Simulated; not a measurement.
# K2Zn2As2, LDA: a self-consistent calculation at fixed positions

Program: an electronic-structure code (development build), plane waves with its own PAW datasets. The cell is strained, with displaced atoms. It was generated, and needn't be a real material.

## Input

Lengths are in Å, energies in eV and positions fractional. Keys for the starting density, mixing and convergence are left out.

```yaml
crystal:
  lattice:
    - [4.325054, 0.002468, 0.004847]
    - [-2.16039, 3.739722, -0.002326]
    - [0.011726, 0.000271, 10.488119]
  atoms:
    - { symbol: K, position: [0.024697, 0.03805, 0.992381] }
    - { symbol: K, position: [0.005483, 0.020475, 0.504969] }
    - { symbol: Zn, position: [0.296666, 0.650619, 0.760086] }
    - { symbol: Zn, position: [0.634763, 0.274824, 0.24794] }
    - { symbol: As, position: [0.377168, 0.732797, 0.245666] }
    - { symbol: As, position: [0.731362, 0.390152, 0.762487] }
kpoints:
  mp_grid: { grid: [5, 5, 2], shift: [0.0, 0.0, 0.0] }
magnetization:
  spin_polarized: false
scf:
  occupations: { method: gaussian, width: 0.0121 }
  lower_state_search: "off"
hamiltonian:
  pseudopotentials: { kind: paw }
  xc: lda
basis:
  ecutwfc: 420
```

## Result

- Free energy: -19033.3090 eV per cell, -3172.2182 eV per atom (its zero depends on the PAW datasets)
- Energy extrapolated to zero smearing: -19033.3090 eV per cell
- Valence electrons: 72
- k-points at the start of the run: 26
- Spin: not polarised

Electrons near each atom are the smooth valence density's integral over a sphere (radii in Å: K 1.40, Zn 1.40, As 1.40). The spheres may overlap, only waves up to 11 Å⁻¹ are summed, and the values aren't ionic charges.

| Atom | Electrons |
|---|---|
| K 1 | 7.83 |
| K 2 | 7.82 |
| Zn 3 | 11.42 |
| Zn 4 | 11.52 |
| As 5 | 14.27 |
| As 6 | 14.21 |

Long-wave Fourier components of the smooth valence density, as the integral over the cell of the density times exp(-iG·r), in electrons:

| h k l | d, Å | Re | Im |
|---|---|---|---|
| 0 0 1 | 10.488 | 2.42 | 0.59 |
| 0 0 2 | 5.244 | -32.7 | 2.62 |
| 1 0 0 | 3.746 | -6.58 | 0.38 |
| 1 -1 0 | 3.743 | -13.1 | 0.67 |
| 0 1 0 | 3.741 | -5.25 | 0.32 |
| 1 0 1 | 3.530 | -3.91 | 10.1 |
| 1 -1 1 | 3.527 | 2.77 | 1.38 |
| 1 0 -1 | 3.526 | 2.65 | -11.1 |
| 0 1 1 | 3.524 | 0.73 | -11.4 |
| 0 1 -1 | 3.523 | -3.09 | 10.3 |
| 1 -1 -1 | 3.523 | -4.93 | -1.75 |
| 0 0 3 | 3.496 | -5.53 | 1.76 |
| 1 0 2 | 3.051 | 25.9 | -1.97 |
| 1 -1 2 | 3.049 | 33.1 | 0.33 |

This state isn't known to be the ground state.
